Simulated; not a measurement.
# RbO3Cl, r2SCAN: a self-consistent calculation at fixed positions

Program: an electronic-structure code (development build), plane waves with its own PAW datasets. The cell is strained, with displaced atoms. It was generated, and needn't be a real material.

## Input

Lengths are in Å, energies in eV and positions fractional. Keys for the starting density, mixing and convergence are left out.

```yaml
crystal:
  lattice:
    - [3.132315, 1.773009, 2.845741]
    - [-3.113857, 1.775529, 2.823477]
    - [0.011411, -3.38198, 2.727093]
  atoms:
    - { symbol: Rb, position: [0.99677, 0.984686, 0.990157] }
    - { symbol: O, position: [0.512886, 0.137846, 0.54234] }
    - { symbol: O, position: [0.543279, 0.536991, 0.150125] }
    - { symbol: O, position: [0.121236, 0.516489, 0.542446] }
    - { symbol: Cl, position: [0.477005, 0.467893, 0.477678] }
kpoints:
  mp_grid: { grid: [4, 4, 4], shift: [0.5, 0.0, 0.0] }
magnetization:
  spin_polarized: false
scf:
  occupations: { method: fermi_dirac, width: 0.0866 }
  lower_state_search: "off"
hamiltonian:
  pseudopotentials: { kind: paw }
  xc: r2scan
basis:
  ecutwfc: 500
```

## Result

- Free energy: -6063.1622 eV per cell, -1212.6324 eV per atom (its zero depends on the PAW datasets)
- Energy extrapolated to zero smearing: -6063.1622 eV per cell
- Valence electrons: 34
- k-points at the start of the run: 32
- Spin: not polarised

Electrons near each atom are the smooth valence density's integral over a sphere (radii in Å: Rb 1.40, O 0.95, Cl 1.28). The spheres may overlap, only waves up to 11 Å⁻¹ are summed, and the values aren't ionic charges.

| Atom | Electrons |
|---|---|
| Rb 1 | 7.45 |
| O 2 | 5.86 |
| O 3 | 5.97 |
| O 4 | 5.70 |
| Cl 5 | 8.63 |

Long-wave Fourier components of the smooth valence density, as its integral over the cell times exp(-iG·r), in electrons:

| h k l | d, Å | Re | Im |
|---|---|---|---|
| 1 0 0 | 4.561 | -5.08 | -2.38 |
| 0 1 0 | 4.538 | -5.59 | -2.60 |
| 0 0 1 | 4.314 | -5.71 | -1.67 |
| 1 1 0 | 3.320 | 6.30 | 6.87 |
| 1 0 1 | 3.276 | 8.33 | 8.10 |
| 0 1 1 | 3.256 | 8.40 | 8.63 |
| 1 -1 0 | 3.123 | 5.31 | -1.12 |
| 0 1 -1 | 3.011 | 4.60 | 0.69 |
| 1 0 -1 | 3.009 | 4.22 | 0.04 |
| 1 1 1 | 2.797 | 5.04 | -12.5 |
| 1 -1 1 | 2.535 | 8.78 | -4.62 |
| 1 -1 -1 | 2.524 | 8.82 | 4.93 |
| 1 1 -1 | 2.492 | 10.5 | -3.24 |
| 2 0 0 | 2.280 | 11.1 | -5.52 |

This state isn't known to be the ground state.
